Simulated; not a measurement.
# Ag4S6Te, PBE: a self-consistent calculation at fixed positions

Program: an electronic-structure code (development build), plane waves with its own PAW datasets. The cell is a crystal's, with a point defect. It was generated, and needn't be a real material.

## Input

Lengths are in Å, energies in eV and positions fractional. Keys for the starting density, mixing and convergence are left out.

```yaml
crystal:
  lattice:
    - [3.467645, 5.926873, -0.030639]
    - [3.512475, -5.953161, 0.213853]
    - [3.086224, 0.135701, -6.935412]
  atoms:
    - { symbol: Ag, position: [0.509639, 0.94826, 0.867259] }
    - { symbol: Ag, position: [0.927742, 0.479071, 0.342166] }
    - { symbol: S, position: [0.786333, 0.050033, 0.558804] }
    - { symbol: S, position: [0.073657, 0.834235, 0.049854] }
    - { symbol: Ag, position: [0.160895, 0.277127, 0.915725] }
    - { symbol: Ag, position: [0.257516, 0.139403, 0.386346] }
    - { symbol: Te, position: [0.594937, 0.785316, 0.420708] }
    - { symbol: S, position: [0.728922, 0.211457, 0.008444] }
    - { symbol: S, position: [0.241942, 0.763315, 0.516392] }
    - { symbol: S, position: [0.542956, 0.427588, 0.587488] }
    - { symbol: S, position: [0.372043, 0.473882, 0.093924] }
kpoints:
  mp_grid: { grid: [3, 3, 3], shift: [0.5, 0.5, 0.5] }
magnetization:
  spin_polarized: false
scf:
  occupations: { method: fermi_dirac }
  lower_state_search: "off"
hamiltonian:
  pseudopotentials: { kind: paw }
  xc: pbe
total_charge: 1
basis:
  ecutwfc: 420
```

## Result

- Free energy: -42756.1725 eV per cell, -3886.9248 eV per atom (its zero depends on the PAW datasets)
- Energy extrapolated to zero smearing: -42755.9578 eV per cell
- Valence electrons: 127
- k-points at the start of the run: 14
- Spin: not polarised

Electrons near each atom are the smooth valence density's integral over a sphere (radii in Å: Ag 1.40, S 1.32, Te 1.40). The spheres may overlap, only waves up to 11 Å⁻¹ are summed, and the values aren't ionic charges.

| Atom | Electrons |
|---|---|
| Ag 1 | 17.98 |
| Ag 2 | 17.79 |
| S 3 | 5.38 |
| S 4 | 4.94 |
| Ag 5 | 17.90 |
| Ag 6 | 17.81 |
| Te 7 | 14.19 |
| S 8 | 5.00 |
| S 9 | 5.26 |
| S 10 | 5.16 |
| S 11 | 5.06 |

Long-wave Fourier components of the smooth valence density, as its integral over the cell times exp(-iG·r), in electrons:

| h k l | d, Å | Re | Im |
|---|---|---|---|
| 0 0 1 | 7.010 | -8.24 | -10.7 |
| 1 -1 0 | 5.936 | -3.93 | 12.8 |
| 0 1 0 | 5.724 | 9.49 | -13.3 |
| 1 0 0 | 5.613 | -7.39 | -14.7 |
| 1 0 1 | 5.410 | 2.68 | -25.9 |
| 0 1 1 | 5.350 | 6.97 | 2.97 |
| 1 -1 1 | 4.625 | -18.6 | 8.58 |
| 1 -1 -1 | 4.440 | 11.6 | 13.9 |
| 0 1 -1 | 3.869 | 3.48 | -26.1 |
| 1 0 -1 | 3.779 | -0.32 | 5.41 |
| 1 0 2 | 3.597 | 7.71 | -7.61 |
| 0 1 2 | 3.534 | 18.5 | 9.70 |
| 0 0 2 | 3.505 | 21.5 | 50.3 |
| 1 1 1 | 3.479 | -8.30 | 16.6 |

This state isn't known to be the ground state.
